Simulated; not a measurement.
# Si4Zr2, PBE: a self-consistent calculation at fixed positions

Program: an electronic-structure code (development build), plane waves with its own PAW datasets. The cell is a known structure type with other elements put in, then strained and with its atoms displaced. It was generated, and needn't be a real material.

## Input

Lengths are in Å, energies in eV and positions fractional. Keys for the starting density, mixing and convergence are left out.

```yaml
crystal:
  lattice:
    - [3.752929, -0.056461, 0.003561]
    - [1.988029, -7.411142, 0.296986]
    - [-0.003534, 0.148267, -3.804613]
  atoms:
    - { symbol: Si, position: [0.757444, 0.50518, 0.82045] }
    - { symbol: Si, position: [0.238799, 0.493999, 0.355353] }
    - { symbol: Zr, position: [0.096913, 0.752181, 0.719672] }
    - { symbol: Zr, position: [0.929405, 0.152376, 0.144027] }
    - { symbol: Si, position: [0.483889, 0.0959, 0.700484] }
    - { symbol: Si, position: [0.50015, 0.896788, 0.188904] }
kpoints:
  mp_grid: { grid: [5, 3, 5], shift: [0.5, 0.5, 0.0] }
magnetization:
  spin_polarized: false
scf:
  occupations: { method: fermi_dirac }
  lower_state_search: "off"
hamiltonian:
  pseudopotentials: { kind: paw }
  xc: pbe
basis:
  ecutwfc: 420
```

## Result

- Free energy: -10911.9966 eV per cell, -1818.6661 eV per atom (its zero depends on the PAW datasets)
- Energy extrapolated to zero smearing: -10911.9647 eV per cell
- Valence electrons: 40
- k-points at the start of the run: 38
- Spin: not polarised

Electrons near each atom are the smooth valence density's integral over a sphere (radii in Å: Si 1.40, Zr 1.40). The spheres may overlap, only waves up to 11 Å⁻¹ are summed, and the values aren't ionic charges.

| Atom | Electrons |
|---|---|
| Si 1 | 3.35 |
| Si 2 | 3.50 |
| Zr 3 | 10.38 |
| Zr 4 | 10.27 |
| Si 5 | 3.64 |
| Si 6 | 3.68 |

Long-wave Fourier components of the smooth valence density, as its integral over the cell times exp(-iG·r), in electrons:

| h k l | d, Å | Re | Im |
|---|---|---|---|
| 0 1 0 | 7.363 | 4.95 | 2.03 |
| 0 0 1 | 3.796 | 3.05 | 1.79 |
| 0 2 0 | 3.682 | -5.29 | -6.73 |
| 1 1 0 | 3.662 | 7.42 | 2.16 |
| 1 0 0 | 3.610 | 9.31 | -1.24 |
| 0 1 -1 | 3.488 | 12.6 | -1.01 |
| 0 1 1 | 3.271 | -6.43 | -7.02 |
| 1 2 0 | 3.025 | -4.77 | -2.55 |
| 1 -1 0 | 2.938 | -3.93 | 0.85 |
| 0 2 -1 | 2.753 | 2.19 | 1.14 |
| 1 1 -1 | 2.662 | 7.79 | -2.76 |
| 1 0 1 | 2.641 | 5.32 | 3.13 |
| 1 1 1 | 2.610 | -3.39 | -3.78 |
| 1 0 -1 | 2.591 | -1.50 | 2.03 |

This state isn't known to be the ground state.
